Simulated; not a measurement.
# CeRhIn5, r2SCAN: a self-consistent calculation at fixed positions

Program: an electronic-structure code (development build), plane waves with its own PAW datasets. The cell is a known structure type with other elements put in, at an estimated volume. It was generated, and needn't be a real material.

## Input

Lengths are in Å, energies in eV and positions fractional. Keys for the starting density, mixing and convergence are left out.

```yaml
crystal:
  lattice:
    - [4.60621228, 0.0, 0.0]
    - [0.0, 4.60621228, 0.0]
    - [0.0, 0.0, 7.44704281]
  atoms:
    - { symbol: Ce, position: [0.0, 0.0, 0.0] }
    - { symbol: Rh, position: [0.0, 0.0, 0.5] }
    - { symbol: In, position: [0.5, 0.5, 0.0] }
    - { symbol: In, position: [0.0, 0.5, 0.3019] }
    - { symbol: In, position: [0.5, 0.0, 0.3019] }
    - { symbol: In, position: [0.0, 0.5, 0.6981] }
    - { symbol: In, position: [0.5, 0.0, 0.6981] }
kpoints:
  mp_grid: { grid: [4, 4, 3], shift: [0.0, 0.0, 0.0] }
magnetization:
  spin_polarized: false
scf:
  occupations: { method: gaussian, width: 0.0498 }
  lower_state_search: standard
hamiltonian:
  pseudopotentials: { kind: paw }
  xc: r2scan
basis:
  ecutwfc: 500
```

## Result

- Free energy: -41067.7347 eV per cell, -5866.8192 eV per atom (its zero depends on the PAW datasets)
- Energy extrapolated to zero smearing: -41067.7250 eV per cell
- Valence electrons: 94
- k-points at the start of the run: 12
- Spin: not polarised

Electrons near each atom are the smooth valence density's integral over a sphere (radii in Å: Ce 1.40, Rh 1.40, In 1.40). The spheres may overlap, only waves up to 11 Å⁻¹ are summed, and the values aren't ionic charges.

| Atom | Electrons |
|---|---|
| Ce 1 | 9.39 |
| Rh 2 | 16.39 |
| In 3 | 11.54 |
| In 4 | 11.56 |
| In 5 | 11.56 |
| In 6 | 11.56 |
| In 7 | 11.56 |

Long-wave Fourier components of the smooth valence density, as its integral over the cell times exp(-iG·r), in electrons:

| h k l | d, Å | Re | Im |
|---|---|---|---|
| 0 0 1 | 7.447 | -8.92 | 0.00 |
| 0 1 0 | 4.606 | 11.6 | 0.00 |
| 1 0 0 | 4.606 | 11.6 | 0.00 |
| 0 1 1 | 3.917 | -15.6 | 0.00 |
| 0 1 -1 | 3.917 | -15.6 | 0.00 |
| 1 0 1 | 3.917 | -15.6 | 0.00 |
| 1 0 -1 | 3.917 | -15.6 | 0.00 |
| 0 0 2 | 3.724 | -0.62 | 0.00 |
| 1 1 0 | 3.257 | -7.78 | 0.00 |
| 1 -1 0 | 3.257 | -7.78 | 0.00 |
| 1 1 1 | 2.984 | 10.9 | 0.00 |
| 1 1 -1 | 2.984 | 10.9 | 0.00 |
| 1 -1 1 | 2.984 | 10.9 | 0.00 |
| 1 -1 -1 | 2.984 | 10.9 | 0.00 |

This state isn't known to be the ground state.
